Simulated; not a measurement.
# Ga2Ge2S8K2, r2SCAN: a self-consistent calculation at fixed positions

Program: an electronic-structure code (development build), plane waves with its own PAW datasets. The cell is a known structure type with other elements put in, then strained and with its atoms displaced. It was generated, and needn't be a real material.

## Input

Lengths are in Å, energies in eV and positions fractional. Keys for the starting density, mixing and convergence are left out.

```yaml
crystal:
  lattice:
    - [6.42645, -0.000222, -5.6e-05]
    - [-0.000228, 6.597811, 0.000676]
    - [-2.645245, 0.000926, 8.143739]
  atoms:
    - { symbol: Ga, position: [0.24224, 0.132059, 0.557657] }
    - { symbol: Ga, position: [0.75655, 0.645587, 0.454559] }
    - { symbol: Ge, position: [0.233243, 0.593422, 0.319018] }
    - { symbol: Ge, position: [0.772442, 0.099045, 0.670014] }
    - { symbol: S, position: [0.007207, 0.863224, 0.299679] }
    - { symbol: S, position: [0.976503, 0.371913, 0.706489] }
    - { symbol: S, position: [0.029723, 0.852997, 0.718153] }
    - { symbol: S, position: [0.972881, 0.35141, 0.271069] }
    - { symbol: S, position: [0.571532, 0.097069, 0.82872] }
    - { symbol: S, position: [0.42226, 0.60079, 0.169731] }
    - { symbol: S, position: [0.565377, 0.039291, 0.420167] }
    - { symbol: S, position: [0.42814, 0.543409, 0.573423] }
    - { symbol: K, position: [0.26047, 0.118743, 0.061203] }
    - { symbol: K, position: [0.734175, 0.614868, 0.940448] }
kpoints:
  mp_grid: { grid: [3, 3, 3], shift: [0.0, 0.5, 0.5] }
magnetization:
  spin_polarized: false
scf:
  occupations: { method: fermi_dirac, width: 0.1197 }
  lower_state_search: "off"
hamiltonian:
  pseudopotentials: { kind: paw }
  xc: r2scan
basis:
  ecutwfc: 500
```

## Result

- Free energy: -26525.5457 eV per cell, -1894.6818 eV per atom (its zero depends on the PAW datasets)
- Energy extrapolated to zero smearing: -26525.5188 eV per cell
- Valence electrons: 120
- k-points at the start of the run: 14
- Spin: not polarised

Electrons near each atom are the smooth valence density's integral over a sphere (radii in Å: Ga 1.40, Ge 1.40, S 1.32, K 1.40). The spheres may overlap, only waves up to 11 Å⁻¹ are summed, and the values aren't ionic charges.

| Atom | Electrons |
|---|---|
| Ga 1 | 11.45 |
| Ga 2 | 11.48 |
| Ge 3 | 13.67 |
| Ge 4 | 13.54 |
| S 5 | 5.24 |
| S 6 | 5.30 |
| S 7 | 5.26 |
| S 8 | 5.26 |
| S 9 | 5.38 |
| S 10 | 5.50 |
| S 11 | 5.33 |
| S 12 | 5.33 |
| K 13 | 7.82 |
| K 14 | 7.82 |

Long-wave Fourier components of the smooth valence density, as its integral over the cell times exp(-iG·r), in electrons:

| h k l | d, Å | Re | Im |
|---|---|---|---|
| 0 0 1 | 8.144 | -29.1 | 0.20 |
| 0 1 0 | 6.598 | 0.30 | 0.49 |
| 1 0 0 | 6.112 | 4.59 | 0.00 |
| 1 0 -1 | 5.829 | 16.9 | -1.28 |
| 0 1 1 | 5.127 | 15.4 | 19.4 |
| 0 1 -1 | 5.126 | -18.1 | -20.9 |
| 1 -1 0 | 4.484 | 7.45 | 0.74 |
| 1 1 0 | 4.484 | -6.99 | -0.13 |
| 1 -1 -1 | 4.369 | -4.88 | -5.50 |
| 1 1 -1 | 4.368 | 0.89 | -6.03 |
| 1 0 1 | 4.293 | -22.7 | -0.57 |
| 0 0 2 | 4.072 | -1.27 | -2.36 |
| 1 0 -2 | 4.008 | -6.40 | 2.90 |
| 1 1 1 | 3.599 | 1.62 | -4.69 |

This state isn't known to be the ground state.
